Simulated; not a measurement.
# Al2B2O6, PBE: a self-consistent calculation at fixed positions

Program: an electronic-structure code (development build), plane waves with its own PAW datasets. The cell matches entry 9011180 of the Crystallography Open Database, at 1.007 times its volume per atom.

## Input

Lengths are in Å, energies in eV and positions fractional. Keys for the starting density, mixing and convergence are left out.

```yaml
crystal:
  lattice:
    - [4.474354, 0.0, 0.0]
    - [-2.237177, 3.87491, 0.0]
    - [-2.237177, 1.291637, 4.592503]
  atoms:
    - { symbol: Al, position: [0.0, 0.0, 0.0] }
    - { symbol: Al, position: [0.5, 0.5, 0.5] }
    - { symbol: B, position: [0.25, 0.75, 0.75] }
    - { symbol: B, position: [0.75, 0.25, 0.25] }
    - { symbol: O, position: [0.94093, 0.75, 0.75] }
    - { symbol: O, position: [0.25, 0.44093, 0.75] }
    - { symbol: O, position: [0.55907, 0.05907, 0.75] }
    - { symbol: O, position: [0.05907, 0.25, 0.25] }
    - { symbol: O, position: [0.75, 0.55907, 0.25] }
    - { symbol: O, position: [0.44093, 0.94093, 0.25] }
kpoints:
  mp_grid: { grid: [5, 5, 4], shift: [0.5, 0.5, 0.5] }
magnetization:
  spin_polarized: false
scf:
  occupations: { method: fermi_dirac, width: 0.0945 }
  lower_state_search: "off"
hamiltonian:
  pseudopotentials: { kind: paw }
  xc: pbe
basis:
  ecutwfc: 420
```

## Result

- Free energy: -4803.4184 eV per cell, -480.3418 eV per atom (its zero depends on the PAW datasets)
- Energy extrapolated to zero smearing: -4803.4184 eV per cell
- Valence electrons: 48
- k-points at the start of the run: 30
- Spin: not polarised

Electrons near each atom are the smooth valence density's integral over a sphere (radii in Å: Al 1.40, B 1.15, O 0.95). The spheres may overlap, only waves up to 11 Å⁻¹ are summed, and the values aren't ionic charges.

| Atom | Electrons |
|---|---|
| Al 1 | 3.52 |
| Al 2 | 3.52 |
| B 3 | 5.26 |
| B 4 | 5.26 |
| O 5 | 5.98 |
| O 6 | 5.98 |
| O 7 | 5.98 |
| O 8 | 5.98 |
| O 9 | 5.98 |
| O 10 | 5.98 |

Long-wave Fourier components of the smooth valence density, as its integral over the cell times exp(-iG·r), in electrons:

| h k l | d, Å | Re | Im |
|---|---|---|---|
| 0 1 1 | 3.377 | -4.07 | 0.00 |
| 1 0 -1 | 3.377 | -4.07 | 0.00 |
| 1 -1 0 | 3.377 | -4.07 | 0.00 |
| 1 0 1 | 2.574 | 4.33 | 0.00 |
| 0 1 -1 | 2.574 | 4.33 | 0.00 |
| 1 -1 -2 | 2.574 | 4.33 | 0.00 |
| 0 0 2 | 2.296 | -23.3 | 0.00 |
| 1 1 0 | 2.237 | -9.09 | 0.00 |
| 2 -1 -1 | 2.237 | -9.09 | 0.00 |
| 1 -2 -1 | 2.237 | -9.09 | 0.00 |
| 1 1 1 | 2.011 | -15.8 | 0.00 |
| 1 1 -1 | 2.011 | 15.8 | 0.00 |
| 2 -1 0 | 2.011 | 15.8 | 0.00 |
| 2 -1 -2 | 2.011 | -15.8 | 0.00 |

This state isn't known to be the ground state.
